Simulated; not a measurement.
# Mg2Se2, PBE: a self-consistent calculation at fixed positions

Program: an electronic-structure code (development build), plane waves with its own PAW datasets. The cell is strained, with displaced atoms. It was generated, and needn't be a real material.

## Input

Lengths are in Å, energies in eV and positions fractional. Keys for the starting density, mixing and convergence are left out.

```yaml
crystal:
  lattice:
    - [-2.763104, -0.102562, 2.888801]
    - [2.689975, 0.008781, 2.815672]
    - [0.111343, 5.392449, -0.093782]
  atoms:
    - { symbol: Mg, position: [0.012955, 0.98512, 0.995201] }
    - { symbol: Mg, position: [0.434778, 0.543507, 0.535251] }
    - { symbol: Se, position: [0.048744, 0.02107, 0.499323] }
    - { symbol: Se, position: [0.53131, 0.444115, 0.004543] }
kpoints:
  mp_grid: { grid: [5, 5, 4], shift: [0.0, 0.5, 0.5] }
magnetization:
  spin_polarized: false
scf:
  occupations: { method: fermi_dirac }
  lower_state_search: "off"
hamiltonian:
  pseudopotentials: { kind: paw }
  xc: pbe
basis:
  ecutwfc: 420
```

## Result

- Free energy: -14790.2492 eV per cell, -3697.5623 eV per atom (its zero depends on the PAW datasets)
- Energy extrapolated to zero smearing: -14790.2492 eV per cell
- Valence electrons: 52
- k-points at the start of the run: 50
- Spin: not polarised

Electrons near each atom are the smooth valence density's integral over a sphere (radii in Å: Mg 1.40, Se 1.40). The spheres may overlap, only waves up to 11 Å⁻¹ are summed, and the values aren't ionic charges.

| Atom | Electrons |
|---|---|
| Mg 1 | 8.89 |
| Mg 2 | 9.05 |
| Se 3 | 15.23 |
| Se 4 | 15.17 |

Long-wave Fourier components of the smooth valence density, as its integral over the cell times exp(-iG·r), in electrons:

| h k l | d, Å | Re | Im |
|---|---|---|---|
| 0 0 1 | 5.387 | 0.19 | 1.71 |
| 1 0 0 | 3.989 | 0.27 | -5.19 |
| 0 1 0 | 3.890 | 0.94 | -3.18 |
| 1 0 -1 | 3.290 | -9.36 | 9.12 |
| 0 1 1 | 3.163 | -8.50 | -4.75 |
| 0 1 -1 | 3.144 | -7.34 | -2.59 |
| 1 0 1 | 3.128 | -7.49 | 6.91 |
| 1 1 0 | 2.850 | 33.7 | -1.82 |
| 1 -1 0 | 2.724 | 30.6 | -3.96 |
| 0 0 2 | 2.693 | 33.0 | -2.97 |
| 1 1 -1 | 2.554 | 1.19 | 3.44 |
| 1 1 1 | 2.486 | 0.82 | 6.03 |
| 1 -1 -1 | 2.471 | 1.26 | -9.41 |
| 1 -1 1 | 2.392 | -0.72 | -7.16 |

This state isn't known to be the ground state.
